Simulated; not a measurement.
# Si4Ca2Cu4, r2SCAN +U: a self-consistent calculation at fixed positions

Program: an electronic-structure code (development build), plane waves with its own PAW datasets. The cell is strained, with displaced atoms. It was generated, and needn't be a real material.

## Input

Lengths are in Å, energies in eV and positions fractional. Keys for the starting density, mixing and convergence are left out.

```yaml
crystal:
  lattice:
    - [-0.146494, 8.297457, 0.042288]
    - [4.044206, -0.073247, -0.040262]
    - [2.035309, 2.011573, -5.052092]
  atoms:
    - { symbol: Si, position: [0.185494, 0.32607, 0.24265] }
    - { symbol: Si, position: [0.700618, 0.399764, 0.195574] }
    - { symbol: Si, position: [0.320983, 0.52956, 0.840214] }
    - { symbol: Si, position: [0.782036, 0.60684, 0.792195] }
    - { symbol: Ca, position: [0.010715, 0.983224, 0.92281] }
    - { symbol: Ca, position: [0.457477, 0.00495, 0.052635] }
    - { symbol: Cu, position: [0.406401, 0.287321, 0.483581] }
    - { symbol: Cu, position: [0.87092, 0.221227, 0.530653] }
    - { symbol: Cu, position: [0.14411, 0.73378, 0.488631] }
    - { symbol: Cu, position: [0.58511, 0.713216, 0.559883] }
kpoints:
  mp_grid: { grid: [3, 5, 4], shift: [0.0, 0.5, 0.5] }
magnetization:
  spin_polarized: false
scf:
  occupations: { method: fermi_dirac }
  lower_state_search: "off"
hamiltonian:
  pseudopotentials: { kind: paw }
  xc: r2scan
  hubbard:
    projectors: all-electron-ortho-atomic
    sites: [{ species: Cu, l: d, u_eff: 6.16 }]
basis:
  ecutwfc: 500
```

## Result

- Free energy: -32722.9047 eV per cell, -3272.2905 eV per atom (its zero depends on the PAW datasets)
- Energy extrapolated to zero smearing: -32722.8573 eV per cell
- Valence electrons: 112
- k-points at the start of the run: 30
- Spin: not polarised

Electrons near each atom are the smooth valence density's integral over a sphere (radii in Å: Si 1.40, Ca 1.40, Cu 1.40). The spheres may overlap, only waves up to 11 Å⁻¹ are summed, and the values aren't ionic charges.

| Atom | Electrons |
|---|---|
| Si 1 | 3.79 |
| Si 2 | 3.59 |
| Si 3 | 3.85 |
| Si 4 | 3.72 |
| Ca 5 | 8.48 |
| Ca 6 | 8.66 |
| Cu 7 | 18.68 |
| Cu 8 | 18.63 |
| Cu 9 | 18.66 |
| Cu 10 | 18.78 |

Eigenvalues of the Hubbard occupation matrices (for one spin):

- Cu 7 3d: 0.98 0.98 0.99 0.99 0.99
- Cu 8 3d: 0.98 0.98 0.98 0.99 0.99
- Cu 9 3d: 0.98 0.98 0.99 0.99 0.99
- Cu 10 3d: 0.97 0.98 0.98 0.99 0.99

Long-wave Fourier components of the smooth valence density, as its integral over the cell times exp(-iG·r), in electrons:

| h k l | d, Å | Re | Im |
|---|---|---|---|
| 1 0 0 | 7.696 | -7.23 | -4.52 |
| 1 0 1 | 5.197 | -3.79 | 3.24 |
| 0 0 1 | 5.042 | -49.6 | 7.35 |
| 2 0 0 | 3.848 | 15.9 | 3.54 |
| 2 0 1 | 3.822 | 0.65 | 4.78 |
| 0 1 1 | 3.777 | 8.53 | 0.96 |
| 0 1 0 | 3.727 | 1.60 | -0.55 |
| 1 0 -1 | 3.641 | 12.3 | -1.89 |
| 1 -1 0 | 3.611 | 1.83 | 1.69 |
| 1 1 1 | 3.536 | -6.17 | 1.32 |
| 1 -1 -1 | 3.262 | 9.03 | -13.4 |
| 1 1 0 | 3.145 | 13.3 | 0.43 |
| 2 -1 0 | 2.947 | -42.6 | 6.12 |
| 2 1 1 | 2.844 | -40.6 | 6.37 |

This state isn't known to be the ground state.
